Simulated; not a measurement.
# Li2K2Se, a composed functional: a self-consistent calculation at fixed positions

Program: an electronic-structure code (development build), plane waves with its own PAW datasets. The cell is a crystal's, with a point defect. It was generated, and needn't be a real material.

## Input

Lengths are in Å, energies in eV and positions fractional. Keys for the starting density, mixing and convergence are left out.

```yaml
crystal:
  lattice:
    - [4.555477, 0.122544, 0.042589]
    - [0.122544, 4.568708, 0.036247]
    - [0.068273, 0.058106, 7.503151]
  atoms:
    - { symbol: Li, position: [0.756932, 0.244946, 0.999651] }
    - { symbol: Li, position: [0.245869, 0.74156, 0.011082] }
    - { symbol: K, position: [0.246356, 0.24239, 0.655093] }
    - { symbol: K, position: [0.745538, 0.759036, 0.3482] }
    - { symbol: Se, position: [0.733015, 0.737508, 0.78901] }
kpoints:
  mp_grid: { grid: [4, 4, 3], shift: [0.5, 0.5, 0.5] }
magnetization:
  spin_polarized: false
scf:
  occupations: { method: fermi_dirac }
  lower_state_search: "off"
hamiltonian:
  pseudopotentials: { kind: paw }
  xc: { exchange: rpbe, correlation: lda }
basis:
  ecutwfc: 420
```

## Result

- Free energy: -9057.6304 eV per cell, -1811.5261 eV per atom (its zero depends on the PAW datasets)
- Energy extrapolated to zero smearing: -9057.6258 eV per cell
- Valence electrons: 40
- k-points at the start of the run: 24
- Spin: not polarised

Electrons near each atom are the smooth valence density's integral over a sphere (radii in Å: Li 1.40, K 1.40, Se 1.40). The spheres may overlap, only waves up to 11 Å⁻¹ are summed, and the values aren't ionic charges.

| Atom | Electrons |
|---|---|
| Li 1 | 2.46 |
| Li 2 | 2.45 |
| K 3 | 7.85 |
| K 4 | 7.84 |
| Se 5 | 15.06 |

Long-wave Fourier components of the smooth valence density, as its integral over the cell times exp(-iG·r), in electrons:

| h k l | d, Å | Re | Im |
|---|---|---|---|
| 0 0 1 | 7.502 | 0.04 | 14.4 |
| 0 1 0 | 4.563 | -0.41 | 13.3 |
| 1 0 0 | 4.550 | -1.30 | 13.3 |
| 0 1 1 | 3.925 | -2.95 | 1.89 |
| 1 0 1 | 3.921 | -2.71 | 1.82 |
| 0 1 -1 | 3.873 | 1.66 | 3.90 |
| 1 0 -1 | 3.860 | 2.40 | 3.97 |
| 0 0 2 | 3.751 | -11.4 | 5.55 |
| 1 1 0 | 3.312 | -18.7 | -2.28 |
| 1 -1 0 | 3.139 | 18.2 | 0.83 |
| 1 1 1 | 3.057 | 9.29 | -11.0 |
| 1 1 -1 | 3.003 | 4.43 | 10.3 |
| 1 0 2 | 2.920 | -13.5 | -9.93 |
| 0 1 2 | 2.919 | -13.6 | -9.54 |

This state isn't known to be the ground state.
